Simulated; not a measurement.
# NdCuGa3, PBE: a self-consistent calculation at fixed positions

Program: an electronic-structure code (development build), plane waves with its own PAW datasets. The cell matches entry 4344618 of the Crystallography Open Database, at 0.974 times its volume per atom.

## Input

Lengths are in Å, energies in eV and positions fractional. Keys for the starting density, mixing and convergence are left out.

```yaml
crystal:
  lattice:
    - [0.0, 4.154225, 0.0]
    - [4.154225, 0.0, 0.0]
    - [2.077112, 2.077112, -5.158462]
  atoms:
    - { symbol: Nd, position: [0.5691, 0.5691, 0.8618] }
    - { symbol: Cu, position: [0.1834, 0.1834, 0.6332] }
    - { symbol: Ga, position: [0.9558, 0.9558, 0.0884] }
    - { symbol: Ga, position: [0.8197, 0.3197, 0.3606] }
    - { symbol: Ga, position: [0.3197, 0.8197, 0.3606] }
kpoints:
  mp_grid: { grid: [5, 5, 4], shift: [0.5, 0.5, 0.0] }
magnetization:
  spin_polarized: false
scf:
  occupations: { method: fermi_dirac }
  lower_state_search: "off"
hamiltonian:
  pseudopotentials: { kind: paw }
  xc: pbe
basis:
  ecutwfc: 420
```

## Result

- Free energy: -25305.9550 eV per cell, -5061.1910 eV per atom (its zero depends on the PAW datasets)
- Energy extrapolated to zero smearing: -25305.6340 eV per cell
- Valence electrons: 72
- k-points at the start of the run: 33
- Spin: not polarised

Electrons near each atom are the smooth valence density's integral over a sphere (radii in Å: Nd 1.40, Cu 1.40, Ga 1.40). The spheres may overlap, only waves up to 11 Å⁻¹ are summed, and the values aren't ionic charges.

| Atom | Electrons |
|---|---|
| Nd 1 | 11.52 |
| Cu 2 | 18.87 |
| Ga 3 | 12.49 |
| Ga 4 | 12.34 |
| Ga 5 | 12.34 |

Long-wave Fourier components of the smooth valence density, as the integral over the cell of the density times exp(-iG·r), in electrons:

| h k l | d, Å | Re | Im |
|---|---|---|---|
| 0 0 1 | 5.159 | -9.60 | -2.45 |
| 0 1 0 | 3.854 | 8.68 | -8.28 |
| 1 0 0 | 3.854 | 8.68 | -8.28 |
| 0 1 1 | 3.854 | 8.67 | 8.28 |
| 1 0 1 | 3.854 | 8.67 | 8.28 |
| 1 1 1 | 2.938 | 11.7 | 0.00 |
| 1 -1 0 | 2.938 | 11.7 | 0.00 |
| 0 1 2 | 2.649 | -8.76 | -15.8 |
| 0 1 -1 | 2.649 | -8.77 | 15.8 |
| 1 0 2 | 2.649 | -8.76 | -15.8 |
| 1 0 -1 | 2.649 | -8.77 | 15.8 |
| 0 0 2 | 2.579 | -1.55 | 0.61 |
| 1 1 0 | 2.553 | 11.9 | -22.2 |
| 1 1 2 | 2.553 | 11.9 | 22.2 |

This state isn't known to be the ground state. Spin polarisation was switched off, and a magnetic state may lie much lower.
